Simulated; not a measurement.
# O7Pb2Ge2, a composed functional: a self-consistent calculation at fixed positions

Program: an electronic-structure code (development build), plane waves with its own PAW datasets. The cell is a known structure type with other elements put in, then strained and with its atoms displaced. It was generated, and needn't be a real material.

## Input

Lengths are in Å, energies in eV and positions fractional. Keys for the starting density, mixing and convergence are left out.

```yaml
crystal:
  lattice:
    - [-3.491004, 0.030773, 4.598885]
    - [1.051059, -5.092398, -0.056961]
    - [3.527989, 0.080508, 4.626836]
  atoms:
    - { symbol: O, position: [0.03695, 0.997384, 0.980666] }
    - { symbol: O, position: [0.55711, 0.775127, 0.399836] }
    - { symbol: O, position: [0.376405, 0.227727, 0.566525] }
    - { symbol: O, position: [0.940742, 0.265678, 0.398873] }
    - { symbol: O, position: [0.43234, 0.700574, 0.902248] }
    - { symbol: O, position: [0.068606, 0.729762, 0.604196] }
    - { symbol: O, position: [0.589485, 0.297207, 0.101773] }
    - { symbol: Pb, position: [0.313055, 0.470565, 0.304294] }
    - { symbol: Pb, position: [0.705714, 0.513916, 0.660261] }
    - { symbol: Ge, position: [0.761274, 0.101563, 0.261656] }
    - { symbol: Ge, position: [0.266622, 0.932276, 0.779085] }
kpoints:
  mp_grid: { grid: [4, 4, 3], shift: [0.0, 0.0, 0.5] }
magnetization:
  spin_polarized: false
scf:
  occupations: { method: fermi_dirac, width: 0.0227 }
  lower_state_search: "off"
hamiltonian:
  pseudopotentials: { kind: paw }
  xc: { exchange: b88, correlation: none }
basis:
  ecutwfc: 420
```

## Result

- Free energy: -36070.7757 eV per cell, -3279.1614 eV per atom (its zero depends on the PAW datasets)
- Energy extrapolated to zero smearing: -36070.7748 eV per cell
- Valence electrons: 98
- k-points at the start of the run: 26
- Spin: not polarised

Electrons near each atom are the smooth valence density's integral over a sphere (radii in Å: O 0.95, Pb 1.40, Ge 1.40). The spheres may overlap, only waves up to 11 Å⁻¹ are summed, and the values aren't ionic charges.

| Atom | Electrons |
|---|---|
| O 1 | 5.82 |
| O 2 | 5.67 |
| O 3 | 5.79 |
| O 4 | 5.81 |
| O 5 | 5.65 |
| O 6 | 5.60 |
| O 7 | 5.68 |
| Pb 8 | 12.19 |
| Pb 9 | 12.02 |
| Ge 10 | 14.02 |
| Ge 11 | 14.61 |

Long-wave Fourier components of the smooth valence density, as its integral over the cell times exp(-iG·r), in electrons:

| h k l | d, Å | Re | Im |
|---|---|---|---|
| 0 0 1 | 5.550 | -12.2 | -1.50 |
| 1 0 0 | 5.484 | -10.9 | -2.43 |
| 0 1 0 | 5.099 | 1.51 | -3.06 |
| 1 0 1 | 4.612 | 13.3 | -2.20 |
| 1 -1 0 | 4.097 | -0.59 | -1.29 |
| 0 1 1 | 4.055 | -8.42 | 4.28 |
| 0 1 -1 | 3.513 | 29.4 | 0.19 |
| 1 -1 1 | 3.462 | 34.4 | -1.80 |
| 1 1 0 | 3.453 | 21.4 | -4.80 |
| 1 0 -1 | 3.442 | -13.8 | -4.18 |
| 1 1 1 | 3.380 | 38.3 | -4.71 |
| 1 -1 -1 | 3.153 | -32.4 | -1.87 |
| 1 0 2 | 2.821 | 13.0 | -1.68 |
| 2 0 1 | 2.794 | 7.45 | -4.48 |

This state isn't known to be the ground state.
